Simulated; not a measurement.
# O3Cu2Sr, r2SCAN50: a self-consistent calculation at fixed positions

Program: an electronic-structure code (development build), plane waves with its own PAW datasets. The cell is strained, with displaced atoms. It was generated, and needn't be a real material.

## Input

Lengths are in Å, energies in eV and positions fractional. Keys for the starting density, mixing and convergence are left out.

```yaml
crystal:
  lattice:
    - [3.866475, -0.105456, -0.058437]
    - [2.088323, -6.05567, -0.022198]
    - [0.051916, 0.004241, -3.485134]
  atoms:
    - { symbol: O, position: [0.495704, 0.980236, 0.011941] }
    - { symbol: Cu, position: [0.308963, 0.330747, 0.023599], spin: 1.0 }
    - { symbol: Cu, position: [0.653255, 0.675231, 0.991291], spin: -1.0 }
    - { symbol: O, position: [0.172306, 0.650363, 0.014822] }
    - { symbol: O, position: [0.848346, 0.328395, 0.984663] }
    - { symbol: Sr, position: [0.011977, 0.986079, 0.528814] }
kpoints:
  mp_grid: { grid: [5, 3, 5], shift: [0, 0, 0] }
magnetization:
  spin_polarized: true
scf:
  occupations: { method: fermi_dirac }
hamiltonian:
  pseudopotentials: { kind: paw }
  xc: r2scan50
basis:
  ecutwfc: 500
```

## Result

- Free energy: -18514.2172 eV per cell, -3085.7029 eV per atom (its zero depends on the PAW datasets)
- Energy extrapolated to zero smearing: -18514.2172 eV per cell
- Valence electrons: 66
- k-points at the start of the run: 38
- Spin: collinear
- Total spin moment of the cell: about 0.0 μB

Electrons near each atom are the smooth valence density's integral over a sphere (radii in Å: O 0.95, Cu 1.40, Sr 1.40). The spheres may overlap, only waves up to 11 Å⁻¹ are summed, and the values aren't ionic charges. The spin moments are the program's own, from other spheres that don't overlap.

| Atom | Electrons | Spin moment, μB |
|---|---|---|
| O 1 | 5.80 | 0.00 |
| Cu 2 | 18.98 | 0.82 |
| Cu 3 | 19.08 | -0.83 |
| O 4 | 5.80 | -0.02 |
| O 5 | 5.80 | 0.02 |
| Sr 6 | 8.08 | 0.00 |

Long-wave Fourier components of the smooth valence density, as its integral over the cell times exp(-iG·r), in electrons:

| h k l | d, Å | Re | Im |
|---|---|---|---|
| 0 1 0 | 5.997 | -8.90 | 1.30 |
| 1 1 0 | 3.734 | -12.0 | -2.47 |
| 1 0 0 | 3.620 | -8.46 | -2.63 |
| 0 0 1 | 3.484 | 40.0 | -0.79 |
| 0 1 -1 | 3.017 | -16.4 | -0.99 |
| 0 1 1 | 3.008 | -20.1 | 1.43 |
| 0 2 0 | 2.998 | -10.9 | 2.05 |
| 1 2 0 | 2.854 | 19.0 | 0.87 |
| 1 -1 0 | 2.706 | 18.5 | 4.70 |
| 1 1 1 | 2.584 | -16.2 | -0.33 |
| 1 0 1 | 2.548 | -18.9 | -0.16 |
| 1 1 -1 | 2.512 | -21.4 | -4.07 |
| 1 0 -1 | 2.474 | -12.5 | -2.72 |
| 0 2 -1 | 2.277 | -18.0 | -0.42 |

This state isn't known to be the ground state.
